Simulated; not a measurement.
# Na2Tl2, PBE: a self-consistent calculation at fixed positions

Program: an electronic-structure code (development build), plane waves with its own PAW datasets. The cell matches entry 1522845 of the Crystallography Open Database, at 1.033 times its volume per atom.

## Input

Lengths are in Å, energies in eV and positions fractional. Keys for the starting density, mixing and convergence are left out.

```yaml
crystal:
  lattice:
    - [0.0, 3.771151, 3.771151]
    - [3.771151, 0.0, 3.771151]
    - [3.771151, 3.771151, 0.0]
  atoms:
    - { symbol: Na, position: [0.125, 0.125, 0.125] }
    - { symbol: Na, position: [0.875, 0.875, 0.875] }
    - { symbol: Tl, position: [0.375, 0.375, 0.375] }
    - { symbol: Tl, position: [0.625, 0.625, 0.625] }
kpoints:
  mp_grid: { grid: [4, 4, 4], shift: [0.0, 0.0, 0.0] }
magnetization:
  spin_polarized: false
scf:
  occupations: { method: fermi_dirac }
  lower_state_search: "off"
hamiltonian:
  pseudopotentials: { kind: paw }
  xc: pbe
basis:
  ecutwfc: 420
```

## Result

- Free energy: -25861.4609 eV per cell, -6465.3652 eV per atom (its zero depends on the PAW datasets)
- Energy extrapolated to zero smearing: -25861.4261 eV per cell
- Valence electrons: 44
- k-points at the start of the run: 8
- Spin: not polarised

Electrons near each atom are the smooth valence density's integral over a sphere (radii in Å: Na 1.40, Tl 1.40). The spheres may overlap, only waves up to 11 Å⁻¹ are summed, and the values aren't ionic charges.

| Atom | Electrons |
|---|---|
| Na 1 | 8.27 |
| Na 2 | 8.27 |
| Tl 3 | 11.29 |
| Tl 4 | 11.29 |

Long-wave Fourier components of the smooth valence density, as its integral over the cell times exp(-iG·r), in electrons:

| h k l | d, Å | Re | Im |
|---|---|---|---|
| 0 0 1 | 4.355 | -2.73 | 0.00 |
| 0 1 0 | 4.355 | -2.73 | 0.00 |
| 1 0 0 | 4.355 | -2.73 | 0.00 |
| 1 1 1 | 4.355 | 2.73 | 0.00 |
| 0 1 -1 | 2.667 | 24.5 | 0.00 |
| 1 0 -1 | 2.667 | 24.5 | 0.00 |
| 1 1 2 | 2.667 | -24.5 | 0.00 |
| 1 2 1 | 2.667 | -24.5 | 0.00 |
| 1 -1 0 | 2.667 | 24.5 | 0.00 |
| 2 1 1 | 2.667 | -24.5 | 0.00 |
| 0 1 2 | 2.274 | -1.53 | 0.00 |
| 0 2 1 | 2.274 | -1.53 | 0.00 |
| 1 0 2 | 2.274 | -1.53 | 0.00 |
| 1 2 2 | 2.274 | -1.53 | 0.00 |

This state isn't known to be the ground state.
